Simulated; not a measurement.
# Br8PdHg2Co2, r2SCAN: a self-consistent calculation at fixed positions

Program: an electronic-structure code (development build), plane waves with its own PAW datasets. The cell is a known structure type with other elements put in, then strained and with its atoms displaced. It was generated, and needn't be a real material.

## Input

Lengths are in Å, energies in eV and positions fractional. Keys for the starting density, mixing and convergence are left out.

```yaml
crystal:
  lattice:
    - [5.529389, 3.364935, 0.107188]
    - [5.432844, -3.203704, 0.097502]
    - [2.996034, 0.033339, -9.131715]
  atoms:
    - { symbol: Br, position: [0.902518, 0.91696, 0.699575] }
    - { symbol: Br, position: [0.080705, 0.077826, 0.311521] }
    - { symbol: Pd, position: [0.990313, 0.005857, 0.000816] }
    - { symbol: Br, position: [0.340381, 0.363922, 0.498322] }
    - { symbol: Br, position: [0.648488, 0.653891, 0.502875] }
    - { symbol: Br, position: [0.894431, 0.376564, 0.856116] }
    - { symbol: Br, position: [0.632186, 0.102212, 0.127363] }
    - { symbol: Br, position: [0.111912, 0.614943, 0.133419] }
    - { symbol: Br, position: [0.371526, 0.903241, 0.865655] }
    - { symbol: Hg, position: [0.136171, 0.135531, 0.60308] }
    - { symbol: Hg, position: [0.865843, 0.874271, 0.38954] }
    - { symbol: Co, position: [0.40204, 0.395563, 0.841579] }
    - { symbol: Co, position: [0.603404, 0.59741, 0.160661] }
kpoints:
  mp_grid: { grid: [3, 4, 2], shift: [0.5, 0.0, 0.0] }
magnetization:
  spin_polarized: false
scf:
  occupations: { method: fermi_dirac }
  lower_state_search: "off"
hamiltonian:
  pseudopotentials: { kind: paw }
  xc: r2scan
basis:
  ecutwfc: 500
```

## Result

- Free energy: -67242.0096 eV per cell, -5172.4623 eV per atom (its zero depends on the PAW datasets)
- Energy extrapolated to zero smearing: -67241.7416 eV per cell
- Valence electrons: 148
- k-points at the start of the run: 14
- Spin: not polarised

Electrons near each atom are the smooth valence density's integral over a sphere (radii in Å: Br 1.40, Pd 1.40, Hg 1.40, Co 1.39). The spheres may overlap, only waves up to 11 Å⁻¹ are summed, and the values aren't ionic charges.

| Atom | Electrons |
|---|---|
| Br 1 | 6.20 |
| Br 2 | 6.40 |
| Pd 3 | 17.84 |
| Br 4 | 6.25 |
| Br 5 | 6.22 |
| Br 6 | 6.25 |
| Br 7 | 6.33 |
| Br 8 | 6.21 |
| Br 9 | 6.20 |
| Hg 10 | 18.78 |
| Hg 11 | 18.91 |
| Co 12 | 15.69 |
| Co 13 | 15.69 |

Long-wave Fourier components of the smooth valence density, as its integral over the cell times exp(-iG·r), in electrons:

| h k l | d, Å | Re | Im |
|---|---|---|---|
| 0 0 1 | 9.186 | 4.85 | -0.21 |
| 1 0 0 | 5.637 | 17.8 | 1.44 |
| 0 1 0 | 5.493 | 17.9 | -1.66 |
| 1 1 1 | 5.265 | 26.0 | -0.21 |
| 1 1 0 | 5.238 | 20.2 | 0.99 |
| 1 0 1 | 5.179 | 13.9 | 0.82 |
| 0 1 1 | 5.076 | 14.7 | -0.75 |
| 0 0 2 | 4.593 | 9.72 | 0.65 |
| 1 0 -1 | 4.501 | -36.5 | 2.35 |
| 0 1 -1 | 4.421 | -36.6 | -0.12 |
| 1 1 2 | 4.103 | -28.2 | 1.00 |
| 1 1 -1 | 4.065 | 18.8 | 2.81 |
| 1 0 2 | 3.869 | 14.0 | -0.94 |
| 0 1 2 | 3.830 | 15.0 | 0.19 |

This state isn't known to be the ground state.
